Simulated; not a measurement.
# Se8Ti2Zr2, r2SCAN: a self-consistent calculation at fixed positions

Program: an electronic-structure code (development build), plane waves with its own PAW datasets. The cell is a slab in vacuum. It was generated, and needn't be a real material.

## Input

Lengths are in Å, energies in eV and positions fractional. Keys for the starting density, mixing and convergence are left out.

```yaml
crystal:
  lattice:
    - [6.191295, 0.0, 0.0]
    - [-0.042675, 7.367268, 0.0]
    - [0.0, 0.0, 14.182668]
  atoms:
    - { symbol: Se, position: [0.219239, 0.873537, 0.193863] }
    - { symbol: Se, position: [0.251542, 0.127846, 0.404785] }
    - { symbol: Se, position: [0.736718, 0.37148, 0.046814] }
    - { symbol: Se, position: [0.758669, 0.606484, 0.270244] }
    - { symbol: Ti, position: [0.954545, 0.105742, 0.105771] }
    - { symbol: Ti, position: [0.027481, 0.367845, 0.350422] }
    - { symbol: Se, position: [0.262885, 0.358637, 0.191687] }
    - { symbol: Se, position: [0.213561, 0.63306, 0.417487] }
    - { symbol: Se, position: [0.73115, 0.903936, 0.059535] }
    - { symbol: Se, position: [0.725563, 0.118681, 0.28721] }
    - { symbol: Zr, position: [0.013863, 0.572313, 0.12198] }
    - { symbol: Zr, position: [0.041588, 0.881173, 0.340772] }
kpoints:
  mp_grid: { grid: [3, 3, 1], shift: [0.0, 0.0, 0.0] }
magnetization:
  spin_polarized: false
scf:
  occupations: { method: fermi_dirac }
  lower_state_search: "off"
hamiltonian:
  pseudopotentials: { kind: paw }
  xc: r2scan
basis:
  ecutwfc: 500
```

## Result

- Free energy: -57234.8750 eV per cell, -4769.5729 eV per atom (its zero depends on the PAW datasets)
- Energy extrapolated to zero smearing: -57234.8702 eV per cell
- Valence electrons: 176
- k-points at the start of the run: 5
- Spin: not polarised

Electrons near each atom are the smooth valence density's integral over a sphere (radii in Å: Se 1.40, Ti 1.40, Zr 1.40). The spheres may overlap, only waves up to 11 Å⁻¹ are summed, and the values aren't ionic charges.

| Atom | Electrons |
|---|---|
| Se 1 | 15.26 |
| Se 2 | 15.21 |
| Se 3 | 15.08 |
| Se 4 | 15.05 |
| Ti 5 | 10.95 |
| Ti 6 | 10.73 |
| Se 7 | 15.12 |
| Se 8 | 15.21 |
| Se 9 | 15.18 |
| Se 10 | 14.95 |
| Zr 11 | 10.05 |
| Zr 12 | 10.29 |

Long-wave Fourier components of the smooth valence density, as its integral over the cell times exp(-iG·r), in electrons:

| h k l | d, Å | Re | Im |
|---|---|---|---|
| 0 0 1 | 14.183 | 12.7 | -121 |
| 0 1 0 | 7.367 | 2.15 | -6.81 |
| 0 0 2 | 7.091 | -18.6 | -1.99 |
| 0 1 1 | 6.538 | -2.36 | -5.30 |
| 0 1 -1 | 6.538 | 4.64 | -1.80 |
| 1 0 0 | 6.191 | 39.3 | -1.68 |
| 1 0 1 | 5.674 | -7.31 | 11.2 |
| 1 0 -1 | 5.674 | 5.50 | 68.7 |
| 0 1 2 | 5.109 | 1.39 | -1.83 |
| 0 1 -2 | 5.109 | -0.39 | -2.50 |
| 1 -1 0 | 4.753 | -7.18 | -2.00 |
| 0 0 3 | 4.728 | 14.9 | -32.5 |
| 1 1 0 | 4.726 | 1.22 | 5.68 |
| 1 0 2 | 4.664 | 14.3 | 8.17 |

This state isn't known to be the ground state.
